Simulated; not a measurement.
# Sc4Hf2, r2SCAN: a self-consistent calculation at fixed positions

Program: an electronic-structure code (development build), plane waves with its own PAW datasets. The cell is a known structure type with other elements put in, then strained and with its atoms displaced. It was generated, and needn't be a real material.

## Input

Lengths are in Å, energies in eV and positions fractional. Keys for the starting density, mixing and convergence are left out.

```yaml
crystal:
  lattice:
    - [0.026682, 4.144027, 4.102561]
    - [4.154876, 0.065139, 4.064104]
    - [4.164702, 4.115396, 0.055313]
  atoms:
    - { symbol: Sc, position: [0.629942, 0.624014, 0.625136] }
    - { symbol: Sc, position: [0.107191, 0.625845, 0.61838] }
    - { symbol: Sc, position: [0.616064, 0.632411, 0.128517] }
    - { symbol: Sc, position: [0.631297, 0.1176, 0.629031] }
    - { symbol: Hf, position: [0.993375, 0.006683, 0.991468] }
    - { symbol: Hf, position: [0.234271, 0.251228, 0.241956] }
kpoints:
  mp_grid: { grid: [4, 4, 4], shift: [0.0, 0.5, 0.0] }
magnetization:
  spin_polarized: false
scf:
  occupations: { method: fermi_dirac }
  lower_state_search: "off"
hamiltonian:
  pseudopotentials: { kind: paw }
  xc: r2scan
basis:
  ecutwfc: 500
```

## Result

- Free energy: -40025.8944 eV per cell, -6670.9824 eV per atom (its zero depends on the PAW datasets)
- Energy extrapolated to zero smearing: -40025.6533 eV per cell
- Valence electrons: 96
- k-points at the start of the run: 32
- Spin: not polarised

Electrons near each atom are the smooth valence density's integral over a sphere (radii in Å: Sc 1.40, Hf 1.40). The spheres may overlap, only waves up to 11 Å⁻¹ are summed, and the values aren't ionic charges.

| Atom | Electrons |
|---|---|
| Sc 1 | 9.68 |
| Sc 2 | 9.69 |
| Sc 3 | 9.69 |
| Sc 4 | 9.70 |
| Hf 5 | 23.68 |
| Hf 6 | 23.67 |

Long-wave Fourier components of the smooth valence density, as its integral over the cell times exp(-iG·r), in electrons:

| h k l | d, Å | Re | Im |
|---|---|---|---|
| 1 1 1 | 4.790 | 7.47 | 9.77 |
| 1 0 0 | 4.750 | 12.5 | -7.80 |
| 0 0 1 | 4.704 | 10.5 | -8.64 |
| 0 1 0 | 4.689 | 9.99 | -9.95 |
| 0 1 1 | 4.146 | 0.73 | -0.66 |
| 1 0 1 | 4.096 | -2.15 | -1.18 |
| 1 1 0 | 4.055 | -0.95 | -1.91 |
| 1 1 2 | 2.927 | 33.5 | 6.28 |
| 2 1 1 | 2.915 | 33.6 | 4.33 |
| 1 2 1 | 2.905 | 33.6 | 2.90 |
| 1 -1 0 | 2.901 | 33.7 | 3.41 |
| 1 0 -1 | 2.893 | 33.8 | -0.53 |
| 0 1 -1 | 2.849 | 33.3 | -3.06 |
| 1 2 2 | 2.507 | 24.3 | -22.4 |

This state isn't known to be the ground state.
